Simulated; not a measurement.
# Rh4Si4Nb4, PBE: a self-consistent calculation at fixed positions

Program: an electronic-structure code (development build), plane waves with its own PAW datasets. The cell is strained, with displaced atoms. It was generated, and needn't be a real material.

## Input

Lengths are in Å, energies in eV and positions fractional. Keys for the starting density, mixing and convergence are left out.

```yaml
crystal:
  lattice:
    - [6.358199, -0.036485, -0.022695]
    - [-0.021418, 3.734072, 0.018701]
    - [-0.025924, 0.036388, 7.264905]
  atoms:
    - { symbol: Rh, position: [0.14682, 0.220871, 0.561147] }
    - { symbol: Rh, position: [0.338783, 0.714617, 0.062679] }
    - { symbol: Rh, position: [0.661422, 0.25997, 0.956672] }
    - { symbol: Rh, position: [0.825126, 0.716394, 0.449257] }
    - { symbol: Si, position: [0.733538, 0.330471, 0.623092] }
    - { symbol: Si, position: [0.74409, 0.756114, 0.108723] }
    - { symbol: Si, position: [0.25804, 0.212799, 0.888489] }
    - { symbol: Si, position: [0.240036, 0.760509, 0.374062] }
    - { symbol: Nb, position: [0.034785, 0.292647, 0.174517] }
    - { symbol: Nb, position: [0.496539, 0.79787, 0.646341] }
    - { symbol: Nb, position: [0.522851, 0.287172, 0.352174] }
    - { symbol: Nb, position: [0.975568, 0.800717, 0.823838] }
kpoints:
  mp_grid: { grid: [3, 5, 3], shift: [0.5, 0.0, 0.0] }
magnetization:
  spin_polarized: false
scf:
  occupations: { method: fermi_dirac }
  lower_state_search: "off"
hamiltonian:
  pseudopotentials: { kind: paw }
  xc: pbe
basis:
  ecutwfc: 420
```

## Result

- Free energy: -46369.9665 eV per cell, -3864.1639 eV per atom (its zero depends on the PAW datasets)
- Energy extrapolated to zero smearing: -46369.8722 eV per cell
- Valence electrons: 136
- k-points at the start of the run: 23
- Spin: not polarised

Electrons near each atom are the smooth valence density's integral over a sphere (radii in Å: Rh 1.40, Si 1.40, Nb 1.40). The spheres may overlap, only waves up to 11 Å⁻¹ are summed, and the values aren't ionic charges.

| Atom | Electrons |
|---|---|
| Rh 1 | 16.64 |
| Rh 2 | 16.76 |
| Rh 3 | 16.76 |
| Rh 4 | 16.93 |
| Si 5 | 4.96 |
| Si 6 | 4.27 |
| Si 7 | 4.17 |
| Si 8 | 4.21 |
| Nb 9 | 11.48 |
| Nb 10 | 11.69 |
| Nb 11 | 11.62 |
| Nb 12 | 11.48 |

Long-wave Fourier components of the smooth valence density, as the integral over the cell of the density times exp(-iG·r), in electrons:

| h k l | d, Å | Re | Im |
|---|---|---|---|
| 0 0 1 | 7.264 | -2.92 | -0.83 |
| 1 0 0 | 6.358 | -0.68 | 2.06 |
| 1 0 -1 | 4.801 | -5.36 | -3.90 |
| 1 0 1 | 4.768 | -9.28 | -0.18 |
| 0 1 0 | 3.734 | -3.24 | -0.38 |
| 0 0 2 | 3.632 | 24.7 | -3.77 |
| 0 1 1 | 3.334 | -7.59 | 8.13 |
| 0 1 -1 | 3.307 | 3.38 | -10.2 |
| 1 -1 0 | 3.236 | 3.18 | -1.55 |
| 1 1 0 | 3.204 | 0.50 | -4.15 |
| 2 0 0 | 3.179 | 2.81 | -4.81 |
| 1 0 -2 | 3.163 | 17.2 | 3.39 |
| 1 0 2 | 3.144 | -26.7 | 2.95 |
| 1 -1 -1 | 2.969 | -28.9 | 1.28 |

This state isn't known to be the ground state.
